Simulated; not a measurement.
# F12Zr4, a composed functional: a self-consistent calculation at fixed positions

Program: an electronic-structure code (development build), plane waves with its own PAW datasets. The cell is a known structure type with other elements put in, at an estimated volume. It was generated, and needn't be a real material.

## Input

Lengths are in Å, energies in eV and positions fractional. Keys for the starting density, mixing and convergence are left out.

```yaml
crystal:
  lattice:
    - [6.186063, 0.0, 0.0]
    - [0.0, 6.600177, 0.0]
    - [0.0, 0.0, 4.163934]
  atoms:
    - { symbol: F, position: [0.522, 0.25, 0.584] }
    - { symbol: F, position: [0.978, 0.75, 0.084] }
    - { symbol: F, position: [0.022, 0.25, 0.916] }
    - { symbol: F, position: [0.478, 0.75, 0.416] }
    - { symbol: Zr, position: [0.368, 0.25, 0.061] }
    - { symbol: Zr, position: [0.132, 0.75, 0.561] }
    - { symbol: Zr, position: [0.868, 0.25, 0.439] }
    - { symbol: Zr, position: [0.632, 0.75, 0.939] }
    - { symbol: F, position: [0.165, 0.066, 0.384] }
    - { symbol: F, position: [0.335, 0.934, 0.884] }
    - { symbol: F, position: [0.665, 0.434, 0.116] }
    - { symbol: F, position: [0.835, 0.566, 0.616] }
    - { symbol: F, position: [0.835, 0.934, 0.616] }
    - { symbol: F, position: [0.665, 0.066, 0.116] }
    - { symbol: F, position: [0.335, 0.566, 0.884] }
    - { symbol: F, position: [0.165, 0.434, 0.384] }
kpoints:
  mp_grid: { grid: [3, 3, 4], shift: [0.5, 0.5, 0.0] }
magnetization:
  spin_polarized: false
scf:
  occupations: { method: fermi_dirac, width: 0.0372 }
  lower_state_search: "off"
hamiltonian:
  pseudopotentials: { kind: paw }
  xc:
    exchange: { pbe: { weight: 1.0, kappa: 1.267, mu: 0.2657 } }
    correlation: lyp
basis:
  ecutwfc: 420
```

## Result

- Free energy: -26674.4328 eV per cell, -1667.1521 eV per atom (its zero depends on the PAW datasets)
- Energy extrapolated to zero smearing: -26674.3886 eV per cell
- Valence electrons: 132
- k-points at the start of the run: 12
- Spin: not polarised

Electrons near each atom are the smooth valence density's integral over a sphere (radii in Å: F 0.96, Zr 1.40). The spheres may overlap, only waves up to 11 Å⁻¹ are summed, and the values aren't ionic charges.

| Atom | Electrons |
|---|---|
| F 1 | 6.78 |
| F 2 | 6.78 |
| F 3 | 6.78 |
| F 4 | 6.78 |
| Zr 5 | 10.12 |
| Zr 6 | 10.12 |
| Zr 7 | 10.12 |
| Zr 8 | 10.12 |
| F 9 | 6.81 |
| F 10 | 6.81 |
| F 11 | 6.81 |
| F 12 | 6.81 |
| F 13 | 6.81 |
| F 14 | 6.81 |
| F 15 | 6.81 |
| F 16 | 6.81 |

Long-wave Fourier components of the smooth valence density, as its integral over the cell times exp(-iG·r), in electrons:

| h k l | d, Å | Re | Im |
|---|---|---|---|
| 0 1 1 | 3.522 | -11.0 | 0.00 |
| 0 1 -1 | 3.522 | 11.0 | 0.00 |
| 1 0 1 | 3.454 | -14.6 | 0.00 |
| 1 0 -1 | 3.454 | -14.6 | 0.00 |
| 0 2 0 | 3.300 | -18.1 | 0.00 |
| 2 0 0 | 3.093 | -2.14 | 0.00 |
| 1 1 1 | 3.061 | -7.67 | 0.00 |
| 1 1 -1 | 3.061 | -7.67 | 0.00 |
| 1 -1 1 | 3.061 | 7.67 | 0.00 |
| 1 -1 -1 | 3.061 | 7.67 | 0.00 |
| 2 1 0 | 2.801 | 1.07 | 0.00 |
| 2 -1 0 | 2.801 | -1.07 | 0.00 |
| 2 0 1 | 2.483 | -13.2 | 0.00 |
| 2 0 -1 | 2.483 | 13.2 | 0.00 |

This state isn't known to be the ground state.
